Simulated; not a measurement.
# S4K3Mn2, r2SCAN: a self-consistent calculation at fixed positions

Program: an electronic-structure code (development build), plane waves with its own PAW datasets. The cell is a crystal's, with a point defect. It was generated, and needn't be a real material.

## Input

Lengths are in Å, energies in eV and positions fractional. Keys for the starting density, mixing and convergence are left out.

```yaml
crystal:
  lattice:
    - [0.06328, 0.003139, 5.793468]
    - [6.98472, 0.022619, 0.071564]
    - [3.481594, 6.281056, -2.857676]
  atoms:
    - { symbol: S, position: [0.905915, 0.302795, 0.773992] }
    - { symbol: S, position: [0.09748, 0.704676, 0.184946] }
    - { symbol: S, position: [0.605771, 0.07081, 0.209774] }
    - { symbol: S, position: [0.400124, 0.905448, 0.79141] }
    - { symbol: K, position: [0.141005, 0.156689, 0.318458] }
    - { symbol: K, position: [0.855152, 0.813132, 0.688692] }
    - { symbol: K, position: [0.674549, 0.498189, 0.314243] }
    - { symbol: Mn, position: [0.274889, 0.989131, 0.017766] }
    - { symbol: Mn, position: [0.767754, 0.006645, 0.008423] }
kpoints:
  mp_grid: { grid: [4, 3, 3], shift: [0.0, 0.5, 0.0] }
magnetization:
  spin_polarized: false
scf:
  occupations: { method: fermi_dirac }
  lower_state_search: "off"
hamiltonian:
  pseudopotentials: { kind: paw }
  xc: r2scan
total_charge: 2
basis:
  ecutwfc: 500
```

## Result

- Free energy: -16072.8417 eV per cell, -1785.8713 eV per atom (its zero depends on the PAW datasets)
- Energy extrapolated to zero smearing: -16072.6857 eV per cell
- Valence electrons: 79
- k-points at the start of the run: 19
- Spin: not polarised

Electrons near each atom are the smooth valence density's integral over a sphere (radii in Å: S 1.32, K 1.40, Mn 1.40). The spheres may overlap, only waves up to 11 Å⁻¹ are summed, and the values aren't ionic charges.

| Atom | Electrons |
|---|---|
| S 1 | 5.08 |
| S 2 | 5.20 |
| S 3 | 5.31 |
| S 4 | 5.12 |
| K 5 | 7.82 |
| K 6 | 7.81 |
| K 7 | 7.82 |
| Mn 8 | 14.38 |
| Mn 9 | 14.30 |

Long-wave Fourier components of the smooth valence density, as its integral over the cell times exp(-iG·r), in electrons:

| h k l | d, Å | Re | Im |
|---|---|---|---|
| 0 0 1 | 6.271 | 23.3 | -8.48 |
| 0 1 1 | 6.119 | 20.5 | 4.62 |
| 0 1 0 | 6.085 | 31.9 | 1.70 |
| 1 0 0 | 5.261 | 5.22 | 6.48 |
| 1 0 -1 | 5.257 | 2.09 | -6.06 |
| 1 1 0 | 4.505 | -2.15 | -6.74 |
| 1 -1 -1 | 4.413 | -4.19 | 5.39 |
| 1 1 1 | 3.668 | -1.58 | -0.28 |
| 1 1 -1 | 3.651 | 4.37 | 6.50 |
| 1 -1 -2 | 3.615 | -0.41 | -0.10 |
| 1 -1 0 | 3.603 | 0.40 | -5.28 |
| 0 1 2 | 3.598 | 28.2 | -6.70 |
| 0 1 -1 | 3.577 | 29.9 | -0.80 |
| 0 2 1 | 3.492 | 4.45 | -8.58 |

This state isn't known to be the ground state.
